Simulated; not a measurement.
# Yb6Se8, r2SCAN: a self-consistent calculation at fixed positions

Program: an electronic-structure code (development build), plane waves with its own PAW datasets. The cell is a known structure type with other elements put in, at an estimated volume. It was generated, and needn't be a real material.

## Input

Lengths are in Å, energies in eV and positions fractional. Keys for the starting density, mixing and convergence are left out.

```yaml
crystal:
  lattice:
    - [0.0, 5.559761, 5.559761]
    - [5.559761, 0.0, 5.559761]
    - [5.559761, 5.559761, 0.0]
  atoms:
    - { symbol: Yb, position: [0.0, 0.0, 0.0] }
    - { symbol: Yb, position: [0.25, 0.25, 0.25] }
    - { symbol: Yb, position: [0.625, 0.625, 0.625] }
    - { symbol: Yb, position: [0.125, 0.625, 0.625] }
    - { symbol: Yb, position: [0.625, 0.625, 0.125] }
    - { symbol: Yb, position: [0.625, 0.125, 0.625] }
    - { symbol: Se, position: [0.386, 0.386, 0.386] }
    - { symbol: Se, position: [0.408, 0.864, 0.864] }
    - { symbol: Se, position: [0.386, 0.386, 0.842] }
    - { symbol: Se, position: [0.864, 0.408, 0.864] }
    - { symbol: Se, position: [0.842, 0.386, 0.386] }
    - { symbol: Se, position: [0.864, 0.864, 0.864] }
    - { symbol: Se, position: [0.386, 0.842, 0.386] }
    - { symbol: Se, position: [0.864, 0.864, 0.408] }
kpoints:
  mp_grid: { grid: [3, 3, 3], shift: [0.0, 0.0, 0.0] }
magnetization:
  spin_polarized: false
scf:
  occupations: { method: fermi_dirac }
  lower_state_search: standard
hamiltonian:
  pseudopotentials: { kind: paw }
  xc: r2scan
basis:
  ecutwfc: 500
```

## Result

- Free energy: -126684.3111 eV per cell, -9048.8794 eV per atom (its zero depends on the PAW datasets)
- Energy extrapolated to zero smearing: -126683.8366 eV per cell
- Valence electrons: 272
- k-points at the start of the run: 4
- Spin: not polarised

Electrons near each atom are the smooth valence density's integral over a sphere (radii in Å: Yb 1.40, Se 1.40). The spheres may overlap, only waves up to 11 Å⁻¹ are summed, and the values aren't ionic charges.

| Atom | Electrons |
|---|---|
| Yb 1 | 22.16 |
| Yb 2 | 22.16 |
| Yb 3 | 22.26 |
| Yb 4 | 22.26 |
| Yb 5 | 22.26 |
| Yb 6 | 22.26 |
| Se 7 | 15.36 |
| Se 8 | 15.36 |
| Se 9 | 15.36 |
| Se 10 | 15.36 |
| Se 11 | 15.36 |
| Se 12 | 15.36 |
| Se 13 | 15.36 |
| Se 14 | 15.36 |

Long-wave Fourier components of the smooth valence density, as its integral over the cell times exp(-iG·r), in electrons:

| h k l | d, Å | Re | Im |
|---|---|---|---|
| 0 0 1 | 6.420 | -17.5 | 17.5 |
| 0 1 0 | 6.420 | -17.5 | 17.5 |
| 1 0 0 | 6.420 | -17.5 | 17.5 |
| 1 1 1 | 6.420 | -17.5 | -17.5 |
| 0 1 -1 | 3.931 | 39.3 | 0.00 |
| 1 0 -1 | 3.931 | 39.3 | 0.00 |
| 1 1 2 | 3.931 | 39.3 | 0.00 |
| 1 2 1 | 3.931 | 39.3 | 0.00 |
| 1 -1 0 | 3.931 | 39.3 | 0.00 |
| 2 1 1 | 3.931 | 39.3 | 0.00 |
| 0 1 2 | 3.353 | 39.8 | 39.8 |
| 0 2 1 | 3.353 | 39.8 | 39.8 |
| 1 0 2 | 3.353 | 39.8 | 39.8 |
| 1 1 -1 | 3.353 | 39.8 | -39.8 |

This state isn't known to be the ground state.
